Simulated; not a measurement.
# CaBr2Ru2, r2SCANh: a self-consistent calculation at fixed positions

Program: an electronic-structure code (development build), plane waves with its own PAW datasets. The cell is a known structure type with other elements put in, at an estimated volume. It was generated, and needn't be a real material.

## Input

Lengths are in Å, energies in eV and positions fractional. Keys for the starting density, mixing and convergence are left out.

```yaml
crystal:
  lattice:
    - [0.0, 4.743831, 0.0]
    - [4.743831, 0.0, 0.0]
    - [2.371916, 2.371916, -5.477358]
  atoms:
    - { symbol: Ca, position: [0.0, 0.0, 0.0] }
    - { symbol: Br, position: [0.75, 0.25, 0.5] }
    - { symbol: Br, position: [0.25, 0.75, 0.5] }
    - { symbol: Ru, position: [0.379, 0.379, 0.242] }
    - { symbol: Ru, position: [0.621, 0.621, 0.758] }
kpoints:
  mp_grid: { grid: [3, 3, 2], shift: [0, 0, 0] }
magnetization:
  spin_polarized: false
scf:
  occupations: { method: gaussian, width: 0.0137 }
hamiltonian:
  pseudopotentials: { kind: paw }
  xc: r2scanh
basis:
  ecutwfc: 500
```

## Result

The hybrid ran on the mesh above. Its free energy and density were then corrected to a 4×4×4 mesh, by adding the change that an r2SCAN run showed between the two meshes.

- Free energy: -19184.1505 eV per cell, -3836.8301 eV per atom (its zero depends on the PAW datasets)
- Valence electrons: 56
- k-points at the start of the run: 8
- Spin: not polarised

Electrons near each atom are the smooth valence density's integral over a sphere (radii in Å: Ca 1.40, Br 1.40, Ru 1.40). The spheres may overlap, only waves up to 11 Å⁻¹ are summed, and the values aren't ionic charges.

| Atom | Electrons |
|---|---|
| Ca 1 | 8.21 |
| Br 2 | 6.13 |
| Br 3 | 6.13 |
| Ru 4 | 14.80 |
| Ru 5 | 14.80 |

Long-wave Fourier components of the smooth valence density, as its integral over the cell times exp(-iG·r), in electrons:

| h k l | d, Å | Re | Im |
|---|---|---|---|
| 0 0 1 | 5.477 | -1.19 | 0.00 |
| 0 1 0 | 4.353 | -11.1 | 0.00 |
| 0 1 1 | 4.353 | -11.1 | 0.00 |
| 1 0 0 | 4.353 | -11.1 | 0.00 |
| 1 0 1 | 4.353 | -11.1 | 0.00 |
| 1 1 1 | 3.354 | 20.3 | 0.00 |
| 1 -1 0 | 3.354 | 20.4 | 0.00 |
| 0 1 2 | 2.894 | 17.5 | 0.00 |
| 0 1 -1 | 2.894 | 17.5 | 0.00 |
| 1 0 2 | 2.894 | 17.5 | 0.00 |
| 1 0 -1 | 2.894 | 17.5 | 0.00 |
| 1 1 2 | 2.861 | 11.4 | 0.00 |
| 1 1 0 | 2.861 | 11.4 | 0.00 |
| 1 -1 1 | 2.861 | 11.4 | 0.00 |

This state isn't known to be the ground state.
